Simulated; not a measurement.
# Au2Pb2Tb2, PBE +U: a self-consistent calculation at fixed positions

Program: an electronic-structure code (development build), plane waves with its own PAW datasets. The cell is strained, with displaced atoms. It was generated, and needn't be a real material.

## Input

Lengths are in Å, energies in eV and positions fractional. Keys for the starting density, mixing and convergence are left out.

```yaml
crystal:
  lattice:
    - [-3.319244, 6.663882, 3.308149]
    - [3.324998, -0.004187, 3.322277]
    - [3.316642, 3.328556, 0.004168]
  atoms:
    - { symbol: Au, position: [0.143827, 0.381817, 0.216265] }
    - { symbol: Au, position: [0.629499, 0.88354, 0.284841] }
    - { symbol: Pb, position: [0.001131, 0.998739, 0.004097] }
    - { symbol: Pb, position: [0.484261, 0.51071, 0.99] }
    - { symbol: Tb, position: [0.263381, 0.761022, 0.515233], spin: 6, spin_axis: [0.70584, 0.70837, 0.00089] }
    - { symbol: Tb, position: [0.750037, 0.21492, 0.489487], spin: -6, spin_axis: [0.70584, 0.70837, 0.00089] }
kpoints:
  mp_grid: { grid: [3, 5, 5], shift: [0.0, 0.0, 0.5] }
magnetization:
  noncollinear: true
  spin_orbit: false
scf:
  occupations: { method: fermi_dirac }
hamiltonian:
  pseudopotentials: { kind: paw }
  xc: pbe
  hubbard:
    projectors: all-electron-ortho-atomic
    sites: [{ species: Tb, l: f, u_eff: 4.88 }]
basis:
  ecutwfc: 420
```

## Result

- Free energy: -70000.7125 eV per cell, -11666.7854 eV per atom (its zero depends on the PAW datasets)
- Energy extrapolated to zero smearing: -70000.7027 eV per cell
- Valence electrons: 104
- k-points at the start of the run: 75
- Spin: spinor wavefunctions
- Total spin moment of the cell: about (0.0, 0.0, 0.0) μB

Electrons near each atom are the smooth valence density's integral over a sphere (radii in Å: Au 1.40, Pb 1.40, Tb 1.40). The spheres may overlap, only waves up to 11 Å⁻¹ are summed, and the values aren't ionic charges. The spin moments are the program's own, under a smooth weight round each atom that overlaps its neighbours', so an atom can show some of a neighbour's spin and they needn't add up to the total.

| Atom | Electrons | Spin moment (x, y, z), μB |
|---|---|---|
| Au 1 | 18.13 | 0.00, 0.00, 0.00 |
| Au 2 | 18.15 | -0.01, -0.01, 0.00 |
| Pb 3 | 12.19 | 0.00, 0.00, 0.00 |
| Pb 4 | 12.30 | 0.00, 0.00, 0.00 |
| Tb 5 | 16.85 | 4.12, 4.14, 0.01 |
| Tb 6 | 16.83 | -4.12, -4.14, -0.01 |

Eigenvalues of the Hubbard occupation matrices (spin and orbital together):

- Tb 5 4f: 0.00 0.01 0.01 0.01 0.01 0.01 1.00 1.00 1.00 1.00 1.00 1.00 1.00 1.00
- Tb 6 4f: 0.00 0.00 0.01 0.01 0.01 0.01 1.00 1.00 1.00 1.00 1.00 1.00 1.00 1.00

Long-wave Fourier components of the smooth valence density, as its integral over the cell times exp(-iG·r), in electrons:

| h k l | d, Å | Re | Im |
|---|---|---|---|
| 1 0 0 | 7.666 | -2.57 | -2.31 |
| 1 0 1 | 4.013 | 6.70 | -5.75 |
| 0 1 0 | 4.007 | 4.13 | 0.91 |
| 0 1 1 | 4.006 | -10.9 | -4.76 |
| 1 -1 0 | 3.844 | -7.50 | 32.6 |
| 1 1 1 | 3.837 | -3.98 | 27.5 |
| 2 0 0 | 3.833 | -12.4 | -23.7 |
| 0 0 1 | 3.831 | -8.38 | -26.6 |
| 2 0 1 | 3.331 | 15.6 | 3.16 |
| 1 -1 -1 | 3.319 | 16.1 | -1.03 |
| 1 1 0 | 3.317 | 15.6 | 4.17 |
| 2 -1 0 | 3.055 | 0.30 | -3.73 |
| 2 1 1 | 3.050 | 5.55 | 0.82 |
| 1 0 -1 | 3.040 | 3.09 | -4.78 |

This state isn't known to be the ground state. An open f shell has many self-consistent states, and a run often ends in a higher one.
